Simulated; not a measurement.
# PrCo2B2, PBE +U: a self-consistent calculation at fixed positions

Program: an electronic-structure code (development build), plane waves with its own PAW datasets. The cell matches entry 1511003 of the Crystallography Open Database, at 0.980 times its volume per atom.

## Input

Lengths are in Å, energies in eV and positions fractional. Keys for the starting density, mixing and convergence are left out.

```yaml
crystal:
  lattice:
    - [-1.78710429, 1.78710429, 4.94191323]
    - [1.78710429, -1.78710429, 4.94191323]
    - [1.78710429, 1.78710429, -4.94191323]
  atoms:
    - { symbol: Pr, position: [0.0, 0.0, 0.0], spin: 2.0 }
    - { symbol: Co, position: [0.75, 0.25, 0.5], spin: 3.0 }
    - { symbol: Co, position: [0.25, 0.75, 0.5], spin: 3.0 }
    - { symbol: B, position: [0.375, 0.375, 0.0], spin: 0.0 }
    - { symbol: B, position: [0.625, 0.625, 0.0], spin: 0.0 }
kpoints:
  mp_grid: { grid: [5, 5, 7], shift: [0.0, 0.0, 0.5] }
magnetization:
  spin_polarized: true
scf:
  occupations: { method: fermi_dirac }
hamiltonian:
  pseudopotentials: { kind: paw }
  xc: pbe
  hubbard:
    projectors: all-electron-ortho-atomic
    sites:
      - { species: Co, l: d, u_eff: 3.91 }
      - { species: Pr, l: f, u_eff: 2.75 }
basis:
  ecutwfc: 420
```

## Result

- Free energy: -17493.4527 eV per cell, -3498.6905 eV per atom (its zero depends on the PAW datasets)
- Energy extrapolated to zero smearing: -17493.4106 eV per cell
- Valence electrons: 53
- k-points at the start of the run: 88 (the crystal's symmetry wasn't imposed)
- Spin: collinear
- Total spin moment of the cell: about 4.5 μB

Electrons near each atom are the smooth valence density's integral over a sphere (radii in Å: Pr 1.40, Co 1.39, B 1.15). The spheres may overlap, only waves up to 11 Å⁻¹ are summed, and the values aren't ionic charges. The spin moments are the program's own, from other spheres that don't overlap.

| Atom | Electrons | Spin moment, μB |
|---|---|---|
| Pr 1 | 10.60 | 1.91 |
| Co 2 | 17.12 | 1.39 |
| Co 3 | 17.09 | 1.52 |
| B 4 | 2.77 | -0.17 |
| B 5 | 2.77 | -0.17 |

Long-wave Fourier components of the smooth valence density, as its integral over the cell times exp(-iG·r), in electrons:

| h k l | d, Å | Re | Im |
|---|---|---|---|
| 1 1 -1 | 4.942 | -20.9 | 0.00 |
| 0 1 0 | 3.361 | 4.23 | -0.01 |
| 0 1 -1 | 3.361 | 4.23 | 0.01 |
| 1 0 0 | 3.361 | 4.19 | 0.04 |
| 1 0 -1 | 3.361 | 4.19 | -0.04 |
| 0 0 1 | 2.527 | -16.6 | 0.03 |
| 1 -1 0 | 2.527 | -16.7 | 0.00 |
| 2 2 -2 | 2.471 | 24.5 | 0.00 |
| 1 2 -2 | 2.422 | 5.12 | 0.03 |
| 1 2 -1 | 2.422 | 5.13 | -0.03 |
| 2 1 -2 | 2.422 | 5.14 | 0.03 |
| 2 1 -1 | 2.422 | 5.14 | -0.03 |
| 0 2 -1 | 2.250 | 24.3 | 0.00 |
| 1 1 0 | 2.250 | 24.3 | -0.02 |

This state isn't known to be the ground state. An open f shell has many self-consistent states, and a run often ends in a higher one.
